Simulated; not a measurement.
# Al4Re2La4, a composed functional: a self-consistent calculation at fixed positions

Program: an electronic-structure code (development build), plane waves with its own PAW datasets. The cell is a known structure type with other elements put in, at an estimated volume. It was generated, and needn't be a real material.

## Input

Lengths are in Å, energies in eV and positions fractional. Keys for the starting density, mixing and convergence are left out.

```yaml
crystal:
  lattice:
    - [4.014497, 0.0, 0.0]
    - [-2.007249, 3.476657, 0.0]
    - [0.0, 0.0, 16.166161]
  atoms:
    - { symbol: Al, position: [0.6667, 0.3333, 0.006] }
    - { symbol: Al, position: [0.3334, 0.6667, 0.506] }
    - { symbol: Al, position: [0.6667, 0.3333, 0.494] }
    - { symbol: Al, position: [0.3333, 0.6666, 0.994] }
    - { symbol: Re, position: [0.3333, 0.6667, 0.25] }
    - { symbol: Re, position: [0.6666, 0.3333, 0.75] }
    - { symbol: La, position: [0.0, 0.0, 0.11982] }
    - { symbol: La, position: [0.0, 0.0, 0.61982] }
    - { symbol: La, position: [0.0, 0.0, 0.38018] }
    - { symbol: La, position: [0.0, 0.0, 0.88018] }
kpoints:
  mp_grid: { grid: [3, 3, 1], shift: [0, 0, 0] }
magnetization:
  spin_polarized: false
scf:
  occupations: { method: fermi_dirac }
hamiltonian:
  pseudopotentials: { kind: paw }
  xc: { exchange: pbe, correlation: pbe, exx: { coeff: 0.279 } }
basis:
  ecutwfc: 420
```

## Result

The hybrid ran on the mesh above. Its free energy and density were then corrected to a 5×5×2 mesh, by adding the change that a PBE run showed between the two meshes.

- Free energy: -48891.3671 eV per cell, -4889.1367 eV per atom (its zero depends on the PAW datasets)
- Valence electrons: 86
- k-points at the start of the run: 5
- Spin: not polarised

Electrons near each atom are the smooth valence density's integral over a sphere (radii in Å: Al 1.40, Re 1.40, La 1.40). The spheres may overlap, only waves up to 11 Å⁻¹ are summed, and the values aren't ionic charges.

| Atom | Electrons |
|---|---|
| Al 1 | 2.79 |
| Al 2 | 2.79 |
| Al 3 | 2.79 |
| Al 4 | 2.79 |
| Re 5 | 13.31 |
| Re 6 | 13.31 |
| La 7 | 8.35 |
| La 8 | 8.35 |
| La 9 | 8.35 |
| La 10 | 8.35 |

Long-wave Fourier components of the smooth valence density, as its integral over the cell times exp(-iG·r), in electrons:

| h k l | d, Å | Re | Im |
|---|---|---|---|
| 0 0 2 | 8.083 | -15.3 | 0.00 |
| 0 0 4 | 4.042 | 2.35 | 0.00 |
| 0 1 0 | 3.477 | 8.62 | 0.00 |
| 1 -1 0 | 3.477 | 8.61 | 0.00 |
| 1 0 0 | 3.477 | 8.64 | 0.00 |
| 0 1 1 | 3.399 | 15.9 | 0.00 |
| 0 1 -1 | 3.399 | -15.9 | 0.00 |
| 1 -1 1 | 3.399 | 15.9 | 0.01 |
| 1 -1 -1 | 3.399 | -15.9 | -0.01 |
| 1 0 1 | 3.399 | -15.9 | -0.01 |
| 1 0 -1 | 3.399 | 15.9 | 0.00 |
| 0 1 2 | 3.194 | 8.41 | 0.00 |
| 0 1 -2 | 3.194 | 8.41 | 0.00 |
| 1 -1 2 | 3.194 | 8.41 | 0.00 |

This state isn't known to be the ground state.
